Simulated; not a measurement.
# Sc2Hg2O2C2, PBE: a self-consistent calculation at fixed positions

Program: an electronic-structure code (development build), plane waves with its own PAW datasets. The cell is a known structure type with other elements put in, then strained and with its atoms displaced. It was generated, and needn't be a real material.

## Input

Lengths are in Å, energies in eV and positions fractional. Keys for the starting density, mixing and convergence are left out.

```yaml
crystal:
  lattice:
    - [1.78259, 3.073966, -0.006273]
    - [-1.768972, 3.066104, 0.012977]
    - [-0.063819, -2.034769, 10.884385]
  atoms:
    - { symbol: Sc, position: [0.032191, 0.01651, 0.009464] }
    - { symbol: Sc, position: [0.465707, 0.543628, 0.507431] }
    - { symbol: Hg, position: [0.719072, 0.721937, 0.21017] }
    - { symbol: Hg, position: [0.280235, 0.215528, 0.777538] }
    - { symbol: O, position: [0.204266, 0.191862, 0.601218] }
    - { symbol: O, position: [0.806605, 0.790645, 0.397836] }
    - { symbol: C, position: [0.598814, 0.702508, 0.859817] }
    - { symbol: C, position: [0.385336, 0.373788, 0.153728] }
kpoints:
  mp_grid: { grid: [6, 6, 2], shift: [0.0, 0.0, 0.0] }
magnetization:
  spin_polarized: false
scf:
  occupations: { method: fermi_dirac }
  lower_state_search: "off"
hamiltonian:
  pseudopotentials: { kind: paw }
  xc: pbe
basis:
  ecutwfc: 420
```

## Result

- Free energy: -33531.4782 eV per cell, -4191.4348 eV per atom (its zero depends on the PAW datasets)
- Energy extrapolated to zero smearing: -33531.4300 eV per cell
- Valence electrons: 82
- k-points at the start of the run: 40
- Spin: not polarised

Electrons near each atom are the smooth valence density's integral over a sphere (radii in Å: Sc 1.40, Hg 1.40, O 0.95, C 1.06). The spheres may overlap, only waves up to 11 Å⁻¹ are summed, and the values aren't ionic charges.

| Atom | Electrons |
|---|---|
| Sc 1 | 9.48 |
| Sc 2 | 9.39 |
| Hg 3 | 19.10 |
| Hg 4 | 19.22 |
| O 5 | 5.73 |
| O 6 | 5.63 |
| C 7 | 3.73 |
| C 8 | 3.72 |

Long-wave Fourier components of the smooth valence density, as its integral over the cell times exp(-iG·r), in electrons:

| h k l | d, Å | Re | Im |
|---|---|---|---|
| 0 0 1 | 10.886 | 3.32 | -0.08 |
| 0 0 2 | 5.443 | -11.9 | -4.04 |
| 0 0 3 | 3.629 | -18.8 | -1.63 |
| 1 0 0 | 3.064 | -5.67 | -2.97 |
| 0 1 0 | 3.058 | 1.15 | 1.89 |
| 1 1 -1 | 3.056 | -2.60 | -1.00 |
| 1 0 -1 | 3.031 | -20.1 | 1.92 |
| 1 1 0 | 3.018 | -19.8 | -7.19 |
| 0 1 -1 | 3.010 | -17.2 | -6.26 |
| 0 1 1 | 2.882 | 33.0 | 4.06 |
| 1 0 1 | 2.874 | 32.0 | 0.21 |
| 1 1 -2 | 2.872 | 33.7 | 2.34 |
| 1 0 -2 | 2.795 | 6.97 | -1.79 |
| 1 1 1 | 2.781 | 2.64 | -4.01 |

This state isn't known to be the ground state.
